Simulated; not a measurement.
# Cl2Lu, PBE: a self-consistent calculation at fixed positions

Program: an electronic-structure code (development build), plane waves with its own PAW datasets. The cell is a known structure type with other elements put in, then strained and with its atoms displaced. It was generated, and needn't be a real material.

## Input

Lengths are in Å, energies in eV and positions fractional. Keys for the starting density, mixing and convergence are left out.

```yaml
crystal:
  lattice:
    - [-0.04592, 4.680393, 0.001147]
    - [4.625764, -0.04592, -0.030336]
    - [2.315294, 2.316277, -3.924554]
  atoms:
    - { symbol: Cl, position: [0.396379, 0.363151, 0.218712] }
    - { symbol: Cl, position: [0.586809, 0.608838, 0.804928] }
    - { symbol: Lu, position: [0.99865, 0.002337, 0.989146] }
kpoints:
  mp_grid: { grid: [5, 5, 5], shift: [0.0, 0.0, 0.5] }
magnetization:
  spin_polarized: false
scf:
  occupations: { method: fermi_dirac }
  lower_state_search: "off"
hamiltonian:
  pseudopotentials: { kind: paw }
  xc: pbe
basis:
  ecutwfc: 420
```

## Result

- Free energy: -16885.4433 eV per cell, -5628.4811 eV per atom (its zero depends on the PAW datasets)
- Energy extrapolated to zero smearing: -16885.3980 eV per cell
- Valence electrons: 39
- k-points at the start of the run: 63
- Spin: not polarised

Electrons near each atom are the smooth valence density's integral over a sphere (radii in Å: Cl 1.28, Lu 1.40). The spheres may overlap, only waves up to 11 Å⁻¹ are summed, and the values aren't ionic charges.

| Atom | Electrons |
|---|---|
| Cl 1 | 7.08 |
| Cl 2 | 7.06 |
| Lu 3 | 22.65 |

Long-wave Fourier components of the smooth valence density, as its integral over the cell times exp(-iG·r), in electrons:

| h k l | d, Å | Re | Im |
|---|---|---|---|
| 1 0 0 | 4.016 | 12.0 | -0.24 |
| 1 0 1 | 4.015 | 12.5 | 1.65 |
| 0 1 1 | 4.004 | 11.6 | 0.94 |
| 0 1 0 | 3.958 | 12.9 | -0.86 |
| 0 0 1 | 3.910 | 21.7 | 1.14 |
| 1 -1 0 | 3.322 | 25.6 | 0.15 |
| 1 1 1 | 3.257 | 25.3 | 1.61 |
| 1 -1 -1 | 2.544 | 17.6 | -0.60 |
| 1 -1 1 | 2.520 | 15.8 | 1.34 |
| 1 1 2 | 2.514 | 16.9 | 1.97 |
| 1 1 0 | 2.492 | 16.2 | 0.05 |
| 2 0 1 | 2.340 | 18.9 | 1.38 |
| 0 2 1 | 2.312 | 18.5 | 0.98 |
| 0 1 2 | 2.284 | 15.2 | 1.66 |

This state isn't known to be the ground state.
